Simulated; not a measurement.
# P8Na4Zn2, a composed functional: a self-consistent calculation at fixed positions

Program: an electronic-structure code (development build), plane waves with its own PAW datasets. The cell is a known structure type with other elements put in, at an estimated volume. It was generated, and needn't be a real material.

## Input

Lengths are in Å, energies in eV and positions fractional. Keys for the starting density, mixing and convergence are left out.

```yaml
crystal:
  lattice:
    - [7.704417, 0.0, 0.0]
    - [0.0, 6.295686, 0.0]
    - [-1.973682, 0.0, 5.719003]
  atoms:
    - { symbol: P, position: [0.9336, 0.25, 0.1073] }
    - { symbol: P, position: [0.0664, 0.75, 0.8927] }
    - { symbol: P, position: [0.3644, 0.25, 0.0759] }
    - { symbol: P, position: [0.6356, 0.75, 0.9241] }
    - { symbol: Na, position: [0.0438, 0.25, 0.7049] }
    - { symbol: Na, position: [0.9562, 0.75, 0.2951] }
    - { symbol: Zn, position: [0.2064, 0.25, 0.2818] }
    - { symbol: Zn, position: [0.7936, 0.75, 0.7182] }
    - { symbol: P, position: [0.2667, 0.5017, 0.5021] }
    - { symbol: P, position: [0.7333, 0.0017, 0.4979] }
    - { symbol: P, position: [0.7333, 0.4983, 0.4979] }
    - { symbol: P, position: [0.2667, 0.9983, 0.5021] }
    - { symbol: Na, position: [0.5751, 0.25, 0.7823] }
    - { symbol: Na, position: [0.4249, 0.75, 0.2177] }
kpoints:
  mp_grid: { grid: [3, 3, 3], shift: [0.5, 0.5, 0.5] }
magnetization:
  spin_polarized: false
scf:
  occupations: { method: fermi_dirac }
  lower_state_search: "off"
hamiltonian:
  pseudopotentials: { kind: paw }
  xc: { exchange: r2scan, correlation: pbe }
basis:
  ecutwfc: 500
```

## Result

- Free energy: -18665.5772 eV per cell, -1333.2555 eV per atom (its zero depends on the PAW datasets)
- Energy extrapolated to zero smearing: -18665.4375 eV per cell
- Valence electrons: 100
- k-points at the start of the run: 10
- Spin: not polarised

Electrons near each atom are the smooth valence density's integral over a sphere (radii in Å: P 1.39, Na 1.40, Zn 1.40). The spheres may overlap, only waves up to 11 Å⁻¹ are summed, and the values aren't ionic charges.

| Atom | Electrons |
|---|---|
| P 1 | 4.40 |
| P 2 | 4.40 |
| P 3 | 4.40 |
| P 4 | 4.40 |
| Na 5 | 8.42 |
| Na 6 | 8.42 |
| Zn 7 | 12.93 |
| Zn 8 | 12.93 |
| P 9 | 4.41 |
| P 10 | 4.41 |
| P 11 | 4.41 |
| P 12 | 4.41 |
| Na 13 | 8.36 |
| Na 14 | 8.36 |

Long-wave Fourier components of the smooth valence density, as its integral over the cell times exp(-iG·r), in electrons:

| h k l | d, Å | Re | Im |
|---|---|---|---|
| 1 0 0 | 7.283 | 7.57 | 0.00 |
| 0 0 1 | 5.719 | -7.93 | 0.00 |
| 1 0 -1 | 5.442 | 17.5 | 0.00 |
| 1 1 0 | 4.763 | -18.9 | 0.00 |
| 1 -1 0 | 4.763 | 18.9 | 0.00 |
| 0 1 1 | 4.233 | 3.32 | 0.00 |
| 0 1 -1 | 4.233 | -3.32 | 0.00 |
| 1 1 -1 | 4.117 | 9.96 | 0.00 |
| 1 -1 -1 | 4.117 | -9.96 | 0.00 |
| 1 0 1 | 3.920 | -26.7 | 0.00 |
| 2 0 -1 | 3.660 | -0.42 | 0.00 |
| 2 0 0 | 3.642 | -2.27 | 0.00 |
| 1 1 1 | 3.327 | -0.99 | 0.00 |
| 1 -1 1 | 3.327 | 0.99 | 0.00 |

This state isn't known to be the ground state.
